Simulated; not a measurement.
# PrF5, r2SCAN: a self-consistent calculation at fixed positions

Program: an electronic-structure code (development build), plane waves with its own PAW datasets. The cell is a known structure type with other elements put in, at an estimated volume. It was generated, and needn't be a real material.

## Input

Lengths are in Å, energies in eV and positions fractional. Keys for the starting density, mixing and convergence are left out.

```yaml
crystal:
  lattice:
    - [0.0, 0.0, 4.596921]
    - [3.351536, -3.351536, 2.29846]
    - [3.351536, 3.351536, -2.29846]
  atoms:
    - { symbol: Pr, position: [0.0, 0.0, 0.0] }
    - { symbol: F, position: [0.113, 0.172, 0.398] }
    - { symbol: F, position: [0.285, 0.602, 0.172] }
    - { symbol: F, position: [0.887, 0.828, 0.602] }
    - { symbol: F, position: [0.715, 0.398, 0.828] }
    - { symbol: F, position: [0.5, 0.0, 0.0] }
kpoints:
  mp_grid: { grid: [5, 4, 4], shift: [0.5, 0.0, 0.0] }
magnetization:
  spin_polarized: false
scf:
  occupations: { method: methfessel_paxton, width: 0.2229 }
  lower_state_search: standard
hamiltonian:
  pseudopotentials: { kind: paw }
  xc: r2scan
basis:
  ecutwfc: 500
```

## Result

- Free energy: -11001.3517 eV per cell, -1833.5586 eV per atom (its zero depends on the PAW datasets)
- Energy extrapolated to zero smearing: -11001.3517 eV per cell
- Valence electrons: 48
- k-points at the start of the run: 42
- Spin: not polarised

Electrons near each atom are the smooth valence density's integral over a sphere (radii in Å: Pr 1.40, F 0.96). The spheres may overlap, only waves up to 11 Å⁻¹ are summed, and the values aren't ionic charges.

| Atom | Electrons |
|---|---|
| Pr 1 | 10.66 |
| F 2 | 6.64 |
| F 3 | 6.64 |
| F 4 | 6.64 |
| F 5 | 6.64 |
| F 6 | 6.69 |

Long-wave Fourier components of the smooth valence density, as its integral over the cell times exp(-iG·r), in electrons:

| h k l | d, Å | Re | Im |
|---|---|---|---|
| 0 0 1 | 4.740 | 10.7 | 0.00 |
| 0 1 0 | 4.740 | 10.7 | 0.00 |
| 1 0 -1 | 3.791 | 7.58 | 0.00 |
| 1 1 -1 | 3.791 | 7.58 | 0.00 |
| 1 0 0 | 3.791 | 7.58 | 0.00 |
| 1 1 0 | 3.791 | 7.58 | 0.00 |
| 0 1 1 | 3.352 | 3.35 | 0.00 |
| 0 1 -1 | 3.352 | 3.35 | 0.00 |
| 1 0 -2 | 2.511 | 4.12 | 0.00 |
| 1 1 -2 | 2.511 | -19.9 | 0.00 |
| 1 -1 -1 | 2.511 | -19.9 | 0.00 |
| 1 0 1 | 2.511 | -19.9 | 0.00 |
| 1 1 1 | 2.511 | 4.12 | 0.00 |
| 1 2 0 | 2.511 | -19.9 | 0.00 |

This state isn't known to be the ground state.
